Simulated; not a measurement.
# Cd2Ba4, a composed functional: a self-consistent calculation at fixed positions

Program: an electronic-structure code (development build), plane waves with its own PAW datasets. The cell is strained, with displaced atoms. It was generated, and needn't be a real material.

## Input

Lengths are in Å, energies in eV and positions fractional. Keys for the starting density, mixing and convergence are left out.

```yaml
crystal:
  lattice:
    - [0.113245, 8.463139, 0.04854]
    - [4.378602, 0.056622, -0.013415]
    - [2.241477, 2.100919, -7.899148]
  atoms:
    - { symbol: Cd, position: [0.996785, 0.005224, 0.027241] }
    - { symbol: Cd, position: [0.470523, 0.017033, 0.945384] }
    - { symbol: Ba, position: [0.191873, 0.40357, 0.276796] }
    - { symbol: Ba, position: [0.654966, 0.356683, 0.293888] }
    - { symbol: Ba, position: [0.345376, 0.615862, 0.773524] }
    - { symbol: Ba, position: [0.820579, 0.555562, 0.753191] }
kpoints:
  mp_grid: { grid: [1, 3, 1], shift: [0, 0, 0] }
magnetization:
  spin_polarized: false
scf:
  occupations: { method: fermi_dirac }
hamiltonian:
  pseudopotentials: { kind: paw }
  xc:
    exchange: hjs_pbesol
    correlation: pbesol
    exx: { coeff: 0.195, omega: 0.218 }
basis:
  ecutwfc: 420
```

## Result

The hybrid ran on the mesh above. Its free energy and density were then corrected to a 3×4×3 mesh, by adding the change that a PBEsol run showed between the two meshes.

- Free energy: -39941.8559 eV per cell, -6656.9760 eV per atom (its zero depends on the PAW datasets)
- Valence electrons: 80
- k-points at the start of the run: 2
- Spin: not polarised

Electrons near each atom are the smooth valence density's integral over a sphere (radii in Å: Cd 1.40, Ba 1.40). The spheres may overlap, only waves up to 11 Å⁻¹ are summed, and the values aren't ionic charges.

| Atom | Electrons |
|---|---|
| Cd 1 | 18.68 |
| Cd 2 | 18.81 |
| Ba 3 | 7.32 |
| Ba 4 | 7.30 |
| Ba 5 | 7.41 |
| Ba 6 | 7.32 |

Long-wave Fourier components of the smooth valence density, as its integral over the cell times exp(-iG·r), in electrons:

| h k l | d, Å | Re | Im |
|---|---|---|---|
| 1 0 0 | 8.196 | -2.56 | -3.37 |
| 0 0 1 | 7.904 | 34.1 | 3.51 |
| 1 0 1 | 6.561 | 0.83 | -12.9 |
| 1 0 -1 | 5.093 | 1.36 | 4.59 |
| 0 1 1 | 4.226 | 19.9 | 1.27 |
| 0 1 0 | 4.212 | 15.3 | -4.09 |
| 2 0 0 | 4.098 | 19.8 | 7.08 |
| 2 0 1 | 4.075 | 11.8 | 11.5 |
| 1 0 2 | 3.966 | 6.47 | -18.3 |
| 0 0 2 | 3.952 | 8.04 | 10.6 |
| 1 1 1 | 3.901 | 5.73 | -9.03 |
| 1 -1 0 | 3.814 | -0.73 | -3.57 |
| 1 1 0 | 3.682 | 2.05 | -1.18 |
| 1 -1 -1 | 3.626 | -0.52 | 5.94 |

This state isn't known to be the ground state.
